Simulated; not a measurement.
# Pt6Yb2, PBE: a self-consistent calculation at fixed positions

Program: an electronic-structure code (development build), plane waves with its own PAW datasets. The cell matches entry 1538195 of the Crystallography Open Database, at 0.983 times its volume per atom.

## Input

Lengths are in Å, energies in eV and positions fractional. Keys for the starting density, mixing and convergence are left out.

```yaml
crystal:
  lattice:
    - [4.01684433, 4.01684433, 0.0]
    - [4.01684433, -4.01684433, 0.0]
    - [0.0, 0.0, 4.01684433]
  atoms:
    - { symbol: Pt, position: [0.25, 0.75, 0.5] }
    - { symbol: Pt, position: [0.75, 0.25, 0.5] }
    - { symbol: Pt, position: [0.25, 0.25, 0.5] }
    - { symbol: Pt, position: [0.75, 0.75, 0.5] }
    - { symbol: Pt, position: [0.0, 0.5, 0.0] }
    - { symbol: Pt, position: [0.5, 0.0, 0.0] }
    - { symbol: Yb, position: [0.0, 0.0, 0.0] }
    - { symbol: Yb, position: [0.5, 0.5, 0.0] }
kpoints:
  mp_grid: { grid: [3, 3, 5], shift: [0.5, 0.5, 0.0] }
magnetization:
  spin_polarized: true
scf:
  occupations: { method: fermi_dirac }
hamiltonian:
  pseudopotentials: { kind: paw }
  xc: pbe
basis:
  ecutwfc: 420
```

## Result

- Free energy: -102733.8804 eV per cell, -12841.7351 eV per atom (its zero depends on the PAW datasets)
- Energy extrapolated to zero smearing: -102733.5903 eV per cell
- Valence electrons: 156
- k-points at the start of the run: 9
- Spin: collinear
- Total spin moment of the cell: about 1.3 μB

Electrons near each atom are the smooth valence density's integral over a sphere (radii in Å: Pt 1.40, Yb 1.40). The spheres may overlap, only waves up to 11 Å⁻¹ are summed, and the values aren't ionic charges. The spin moments are the program's own, from other spheres that don't overlap.

| Atom | Electrons | Spin moment, μB |
|---|---|---|
| Pt 1 | 17.09 | 0.04 |
| Pt 2 | 17.09 | 0.04 |
| Pt 3 | 17.09 | 0.04 |
| Pt 4 | 17.09 | 0.04 |
| Pt 5 | 17.09 | 0.04 |
| Pt 6 | 17.09 | 0.04 |
| Yb 7 | 22.41 | 0.53 |
| Yb 8 | 22.41 | 0.53 |

Long-wave Fourier components of the smooth valence density, as its integral over the cell times exp(-iG·r), in electrons:

| h k l | d, Å | Re | Im |
|---|---|---|---|
| 0 0 1 | 4.017 | 11.1 | 0.00 |
| 1 1 0 | 4.017 | 11.1 | 0.00 |
| 1 -1 0 | 4.017 | 11.1 | 0.00 |
| 0 2 0 | 2.840 | 11.1 | 0.00 |
| 1 1 1 | 2.840 | 11.1 | 0.00 |
| 1 1 -1 | 2.840 | 11.1 | 0.00 |
| 1 -1 1 | 2.840 | 11.1 | 0.00 |
| 1 -1 -1 | 2.840 | 11.1 | 0.00 |
| 2 0 0 | 2.840 | 11.1 | 0.00 |
| 0 2 1 | 2.319 | 75.4 | 0.00 |
| 0 2 -1 | 2.319 | 75.4 | 0.00 |
| 2 0 1 | 2.319 | 75.4 | 0.00 |
| 2 0 -1 | 2.319 | 75.4 | 0.00 |
| 0 0 2 | 2.008 | 62.2 | 0.00 |

This state isn't known to be the ground state.
